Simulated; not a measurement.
# SeO4Zn, PBE0: a self-consistent calculation at fixed positions

Program: an electronic-structure code (development build), plane waves with its own PAW datasets. The cell is a known structure type with other elements put in, then strained and with its atoms displaced. It was generated, and needn't be a real material.

## Input

Lengths are in Å, energies in eV and positions fractional. Keys for the starting density, mixing and convergence are left out.

```yaml
crystal:
  lattice:
    - [0.003537, 3.814229, 3.835194]
    - [3.635965, 0.010066, 3.828665]
    - [3.618887, 3.790623, 0.027143]
  atoms:
    - { symbol: Se, position: [0.997346, 0.0215, 0.991672] }
    - { symbol: O, position: [0.922353, 0.853776, 0.859548] }
    - { symbol: O, position: [0.871088, 0.869984, 0.368248] }
    - { symbol: O, position: [0.370865, 0.889386, 0.858399] }
    - { symbol: O, position: [0.865767, 0.384256, 0.875793] }
    - { symbol: Zn, position: [0.731642, 0.759675, 0.731131] }
kpoints:
  mp_grid: { grid: [3, 3, 3], shift: [0, 0, 0] }
magnetization:
  spin_polarized: false
scf:
  occupations: { method: fermi_dirac }
hamiltonian:
  pseudopotentials: { kind: paw }
  xc: pbe0
basis:
  ecutwfc: 420
```

## Result

The hybrid ran on the mesh above. Its free energy and density were then corrected to a 4×4×4 mesh, by adding the change that a PBE run showed between the two meshes.

- Free energy: -11049.4675 eV per cell, -1841.5779 eV per atom (its zero depends on the PAW datasets)
- Valence electrons: 52
- k-points at the start of the run: 14
- Spin: not polarised

Electrons near each atom are the smooth valence density's integral over a sphere (radii in Å: Se 1.40, O 0.95, Zn 1.40). The spheres may overlap, only waves up to 11 Å⁻¹ are summed, and the values aren't ionic charges.

| Atom | Electrons |
|---|---|
| Se 1 | 18.76 |
| O 2 | 5.92 |
| O 3 | 6.10 |
| O 4 | 6.13 |
| O 5 | 6.11 |
| Zn 6 | 15.18 |

Long-wave Fourier components of the smooth valence density, as its integral over the cell times exp(-iG·r), in electrons:

| h k l | d, Å | Re | Im |
|---|---|---|---|
| 1 1 1 | 4.338 | 22.4 | -17.1 |
| 1 0 0 | 4.333 | 19.6 | 16.3 |
| 0 1 0 | 4.324 | 20.0 | 16.1 |
| 0 0 1 | 4.298 | 18.2 | 18.4 |
| 1 1 0 | 3.818 | 2.72 | -1.93 |
| 1 0 1 | 3.797 | 4.55 | -1.41 |
| 0 1 1 | 3.626 | 1.28 | -1.53 |
| 2 1 1 | 2.704 | 17.6 | 3.78 |
| 0 1 -1 | 2.681 | 17.1 | -3.64 |
| 1 2 1 | 2.636 | 17.1 | -0.75 |
| 1 -1 0 | 2.627 | 16.7 | 0.15 |
| 1 0 -1 | 2.622 | 16.9 | -1.26 |
| 1 1 2 | 2.618 | 17.0 | 1.96 |
| 2 2 1 | 2.298 | 0.78 | 1.30 |

This state isn't known to be the ground state.
